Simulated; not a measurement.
# Ir2Zr2, PBE: a self-consistent calculation at fixed positions

Program: an electronic-structure code (development build), plane waves with its own PAW datasets. The cell is a known structure type with other elements put in, then strained and with its atoms displaced. It was generated, and needn't be a real material.

## Input

Lengths are in Å, energies in eV and positions fractional. Keys for the starting density, mixing and convergence are left out.

```yaml
crystal:
  lattice:
    - [3.955401, 0.013334, -0.067233]
    - [0.013334, 3.857576, 0.014284]
    - [-0.064495, 0.013702, 3.805875]
  atoms:
    - { symbol: Ir, position: [0.989799, 0.996607, 0.004309] }
    - { symbol: Zr, position: [0.000194, 0.496753, 0.504944] }
    - { symbol: Zr, position: [0.501583, 0.992379, 0.493279] }
    - { symbol: Ir, position: [0.506165, 0.480529, 0.999559] }
kpoints:
  mp_grid: { grid: [5, 5, 5], shift: [0.0, 0.5, 0.0] }
magnetization:
  spin_polarized: false
scf:
  occupations: { method: fermi_dirac, width: 0.0845 }
  lower_state_search: "off"
hamiltonian:
  pseudopotentials: { kind: paw }
  xc: pbe
basis:
  ecutwfc: 420
```

## Result

- Free energy: -32239.0140 eV per cell, -8059.7535 eV per atom (its zero depends on the PAW datasets)
- Energy extrapolated to zero smearing: -32238.9770 eV per cell
- Valence electrons: 58
- k-points at the start of the run: 63
- Spin: not polarised

Electrons near each atom are the smooth valence density's integral over a sphere (radii in Å: Ir 1.40, Zr 1.40). The spheres may overlap, only waves up to 11 Å⁻¹ are summed, and the values aren't ionic charges.

| Atom | Electrons |
|---|---|
| Ir 1 | 16.50 |
| Zr 2 | 10.78 |
| Zr 3 | 10.79 |
| Ir 4 | 16.50 |

Long-wave Fourier components of the smooth valence density, as its integral over the cell times exp(-iG·r), in electrons:

| h k l | d, Å | Re | Im |
|---|---|---|---|
| 1 0 0 | 3.954 | -0.02 | 1.34 |
| 0 1 0 | 3.857 | 0.08 | -1.02 |
| 0 0 1 | 3.804 | 9.00 | -0.38 |
| 1 0 -1 | 2.789 | -0.04 | 0.77 |
| 1 1 0 | 2.771 | 7.45 | 1.25 |
| 1 -1 0 | 2.751 | 7.36 | -0.65 |
| 0 1 1 | 2.719 | 0.09 | -1.71 |
| 0 1 -1 | 2.699 | 0.05 | -0.38 |
| 1 0 1 | 2.696 | 0.00 | 0.99 |
| 1 -1 -1 | 2.261 | 21.8 | -1.01 |
| 1 1 -1 | 2.260 | 21.8 | 1.53 |
| 1 1 1 | 2.220 | 21.2 | 1.24 |
| 1 -1 1 | 2.199 | 20.8 | -1.21 |
| 2 0 0 | 1.977 | 17.2 | 0.22 |

This state isn't known to be the ground state.
